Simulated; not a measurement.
# Ti6Pt2, PBE: a self-consistent calculation at fixed positions

Program: an electronic-structure code (development build), plane waves with its own PAW datasets. The cell matches entry 1523943 of the Crystallography Open Database, at 1.014 times its volume per atom.

## Input

Lengths are in Å, energies in eV and positions fractional. Keys for the starting density, mixing and convergence are left out.

```yaml
crystal:
  lattice:
    - [5.05414639, 0.0, 0.0]
    - [0.0, 5.05414639, 0.0]
    - [0.0, 0.0, 5.05414639]
  atoms:
    - { symbol: Ti, position: [0.25, 0.0, 0.5], spin: 1, spin_axis: [0.67759, -0.07344, -0.73177] }
    - { symbol: Ti, position: [0.5, 0.75, 0.0], spin: 1, spin_axis: [-0.03554, -0.83339, 0.55154] }
    - { symbol: Ti, position: [0.75, 0.0, 0.5], spin: 1, spin_axis: [0.0991, -0.60441, -0.79049] }
    - { symbol: Ti, position: [0.5, 0.25, 0.0], spin: 1, spin_axis: [-0.42679, 0.86746, -0.25567] }
    - { symbol: Ti, position: [0.0, 0.5, 0.75], spin: 1, spin_axis: [0.15258, -0.49039, 0.85804] }
    - { symbol: Ti, position: [0.0, 0.5, 0.25], spin: 1, spin_axis: [0.48423, -0.35731, 0.79865] }
    - { symbol: Pt, position: [0.0, 0.0, 0.0] }
    - { symbol: Pt, position: [0.5, 0.5, 0.5] }
kpoints:
  mp_grid: { grid: [4, 4, 4], shift: [0.5, 0.5, 0.5] }
magnetization:
  noncollinear: true
  spin_orbit: false
scf:
  occupations: { method: gaussian, width: 0.2297 }
hamiltonian:
  pseudopotentials: { kind: paw }
  xc: pbe
basis:
  ecutwfc: 420
```

## Result

- Free energy: -40049.3523 eV per cell, -5006.1690 eV per atom (its zero depends on the PAW datasets)
- Energy extrapolated to zero smearing: -40049.2169 eV per cell
- Valence electrons: 108
- k-points at the start of the run: 64
- Spin: spinor wavefunctions, with every site's spin moment under 0.01 μB

Electrons near each atom are the smooth valence density's integral over a sphere (radii in Å: Ti 1.40, Pt 1.40). The spheres may overlap, only waves up to 11 Å⁻¹ are summed, and the values aren't ionic charges.

| Atom | Electrons |
|---|---|
| Ti 1 | 11.03 |
| Ti 2 | 11.03 |
| Ti 3 | 11.03 |
| Ti 4 | 11.03 |
| Ti 5 | 11.03 |
| Ti 6 | 11.03 |
| Pt 7 | 17.12 |
| Pt 8 | 17.12 |

Long-wave Fourier components of the smooth valence density, as its integral over the cell times exp(-iG·r), in electrons:

| h k l | d, Å | Re | Im |
|---|---|---|---|
| 0 1 1 | 3.574 | 8.36 | 0.00 |
| 0 1 -1 | 3.574 | 8.36 | 0.00 |
| 1 0 1 | 3.574 | 8.36 | 0.00 |
| 1 0 -1 | 3.574 | 8.36 | 0.00 |
| 1 1 0 | 3.574 | 8.36 | 0.00 |
| 1 -1 0 | 3.574 | 8.36 | 0.00 |
| 0 0 2 | 2.527 | 30.7 | 0.00 |
| 0 2 0 | 2.527 | 30.7 | 0.00 |
| 2 0 0 | 2.527 | 30.7 | 0.00 |
| 0 1 2 | 2.260 | 22.2 | 0.00 |
| 0 1 -2 | 2.260 | 22.2 | 0.00 |
| 0 2 1 | 2.260 | -22.2 | 0.00 |
| 0 2 -1 | 2.260 | -22.2 | 0.00 |
| 1 0 2 | 2.260 | -22.2 | 0.00 |

This state isn't known to be the ground state.
